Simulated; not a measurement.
# P2Cr6, PBE: a self-consistent calculation at fixed positions

Program: an electronic-structure code (development build), plane waves with its own PAW datasets. The cell is a known structure type with other elements put in, then strained and with its atoms displaced. It was generated, and needn't be a real material.

## Input

Lengths are in Å, energies in eV and positions fractional. Keys for the starting density, mixing and convergence are left out.

```yaml
crystal:
  lattice:
    - [2.154231, 3.734992, 0.00353]
    - [-2.148356, 3.7316, 0.000576]
    - [0.005258, 0.00422, 7.677636]
  atoms:
    - { symbol: P, position: [0.354615, 0.292555, 0.261056] }
    - { symbol: P, position: [0.651762, 0.69481, 0.70118] }
    - { symbol: Cr, position: [0.017961, 0.992026, 0.280597] }
    - { symbol: Cr, position: [0.964889, 0.982376, 0.773539] }
    - { symbol: Cr, position: [0.363725, 0.296089, 0.580532] }
    - { symbol: Cr, position: [0.623793, 0.68007, 0.088197] }
    - { symbol: Cr, position: [0.333592, 0.304419, 0.913268] }
    - { symbol: Cr, position: [0.704314, 0.633159, 0.422625] }
kpoints:
  mp_grid: { grid: [5, 5, 3], shift: [0.5, 0.5, 0.5] }
magnetization:
  spin_polarized: false
scf:
  occupations: { method: fermi_dirac }
  lower_state_search: "off"
hamiltonian:
  pseudopotentials: { kind: paw }
  xc: pbe
basis:
  ecutwfc: 420
```

## Result

- Free energy: -21773.4544 eV per cell, -2721.6818 eV per atom (its zero depends on the PAW datasets)
- Energy extrapolated to zero smearing: -21773.2063 eV per cell
- Valence electrons: 94
- k-points at the start of the run: 38
- Spin: not polarised

Electrons near each atom are the smooth valence density's integral over a sphere (radii in Å: P 1.39, Cr 1.40). The spheres may overlap, only waves up to 11 Å⁻¹ are summed, and the values aren't ionic charges.

| Atom | Electrons |
|---|---|
| P 1 | 4.74 |
| P 2 | 4.92 |
| Cr 3 | 13.34 |
| Cr 4 | 13.31 |
| Cr 5 | 13.40 |
| Cr 6 | 13.12 |
| Cr 7 | 13.21 |
| Cr 8 | 13.60 |

Long-wave Fourier components of the smooth valence density, as the integral over the cell of the density times exp(-iG·r), in electrons:

| h k l | d, Å | Re | Im |
|---|---|---|---|
| 0 0 1 | 7.678 | -2.87 | 0.04 |
| 0 0 2 | 3.839 | -3.50 | 5.69 |
| 1 1 0 | 3.733 | -4.00 | 0.72 |
| 1 0 0 | 3.731 | -5.01 | 1.66 |
| 0 1 0 | 3.725 | 1.49 | -1.02 |
| 1 1 1 | 3.359 | -16.6 | -2.41 |
| 1 0 1 | 3.358 | 7.60 | -3.95 |
| 1 1 -1 | 3.356 | 18.6 | 1.86 |
| 1 0 -1 | 3.353 | -11.7 | -2.54 |
| 0 1 -1 | 3.353 | -11.4 | -1.11 |
| 0 1 1 | 3.351 | 15.0 | 3.20 |
| 1 1 2 | 2.678 | -25.5 | 0.53 |
| 1 0 2 | 2.678 | -23.4 | 10.2 |
| 1 1 -2 | 2.675 | -20.8 | -7.04 |

This state isn't known to be the ground state. Spin polarisation was switched off, and a magnetic state may lie much lower.
